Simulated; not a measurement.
# Br12Fe4, PBE: a self-consistent calculation at fixed positions

Program: an electronic-structure code (development build), plane waves with its own PAW datasets. The cell is a known structure type with other elements put in, at an estimated volume. It was generated, and needn't be a real material.

## Input

Lengths are in Å, energies in eV and positions fractional. Keys for the starting density, mixing and convergence are left out.

```yaml
crystal:
  lattice:
    - [11.166826, 0.0, 0.0]
    - [0.0, 5.825924, 0.0]
    - [0.0, 0.0, 6.447157]
  atoms:
    - { symbol: Br, position: [0.4081, 0.25, 0.0966] }
    - { symbol: Br, position: [0.0919, 0.25, 0.0966] }
    - { symbol: Br, position: [0.9081, 0.75, 0.9034] }
    - { symbol: Br, position: [0.5919, 0.75, 0.9034] }
    - { symbol: Fe, position: [0.25, 0.01458, 0.2539] }
    - { symbol: Fe, position: [0.25, 0.48542, 0.2539] }
    - { symbol: Fe, position: [0.75, 0.98542, 0.7461] }
    - { symbol: Fe, position: [0.75, 0.51458, 0.7461] }
    - { symbol: Br, position: [0.25, 0.75, 0.9478] }
    - { symbol: Br, position: [0.75, 0.25, 0.0522] }
    - { symbol: Br, position: [0.25, 0.25, 0.5694] }
    - { symbol: Br, position: [0.75, 0.75, 0.4306] }
    - { symbol: Br, position: [0.5972, 0.25, 0.5932] }
    - { symbol: Br, position: [0.9028, 0.25, 0.5932] }
    - { symbol: Br, position: [0.0972, 0.75, 0.4068] }
    - { symbol: Br, position: [0.4028, 0.75, 0.4068] }
kpoints:
  mp_grid: { grid: [2, 3, 3], shift: [0.0, 0.0, 0.5] }
magnetization:
  spin_polarized: false
scf:
  occupations: { method: fermi_dirac }
  lower_state_search: "off"
hamiltonian:
  pseudopotentials: { kind: paw }
  xc: pbe
basis:
  ecutwfc: 420
```

## Result

- Free energy: -51324.9101 eV per cell, -3207.8069 eV per atom (its zero depends on the PAW datasets)
- Energy extrapolated to zero smearing: -51324.5867 eV per cell
- Valence electrons: 148
- k-points at the start of the run: 8
- Spin: not polarised

Electrons near each atom are the smooth valence density's integral over a sphere (radii in Å: Br 1.40, Fe 1.40). The spheres may overlap, only waves up to 11 Å⁻¹ are summed, and the values aren't ionic charges.

| Atom | Electrons |
|---|---|
| Br 1 | 6.05 |
| Br 2 | 6.05 |
| Br 3 | 6.05 |
| Br 4 | 6.05 |
| Fe 5 | 15.64 |
| Fe 6 | 15.64 |
| Fe 7 | 15.64 |
| Fe 8 | 15.64 |
| Br 9 | 6.03 |
| Br 10 | 6.03 |
| Br 11 | 6.05 |
| Br 12 | 6.05 |
| Br 13 | 6.03 |
| Br 14 | 6.03 |
| Br 15 | 6.03 |
| Br 16 | 6.03 |

Long-wave Fourier components of the smooth valence density, as the integral over the cell of the density times exp(-iG·r), in electrons:

| h k l | d, Å | Re | Im |
|---|---|---|---|
| 0 0 1 | 6.447 | -1.27 | 0.00 |
| 2 0 0 | 5.583 | -62.4 | 0.00 |
| 1 0 1 | 5.583 | -62.4 | 0.00 |
| 1 0 -1 | 5.583 | 62.4 | 0.00 |
| 1 1 0 | 5.165 | -4.52 | 0.00 |
| 1 -1 0 | 5.165 | 4.52 | 0.00 |
| 0 1 1 | 4.322 | -4.30 | 0.00 |
| 0 1 -1 | 4.322 | 4.30 | 0.00 |
| 2 0 1 | 4.221 | 1.73 | 0.00 |
| 2 0 -1 | 4.221 | 1.73 | 0.00 |
| 1 1 1 | 4.031 | 0.12 | 0.00 |
| 1 1 -1 | 4.031 | 0.12 | 0.00 |
| 1 -1 1 | 4.031 | -0.12 | 0.00 |
| 1 -1 -1 | 4.031 | -0.12 | 0.00 |

This state isn't known to be the ground state. Spin polarisation was switched off, and a magnetic state may lie much lower.
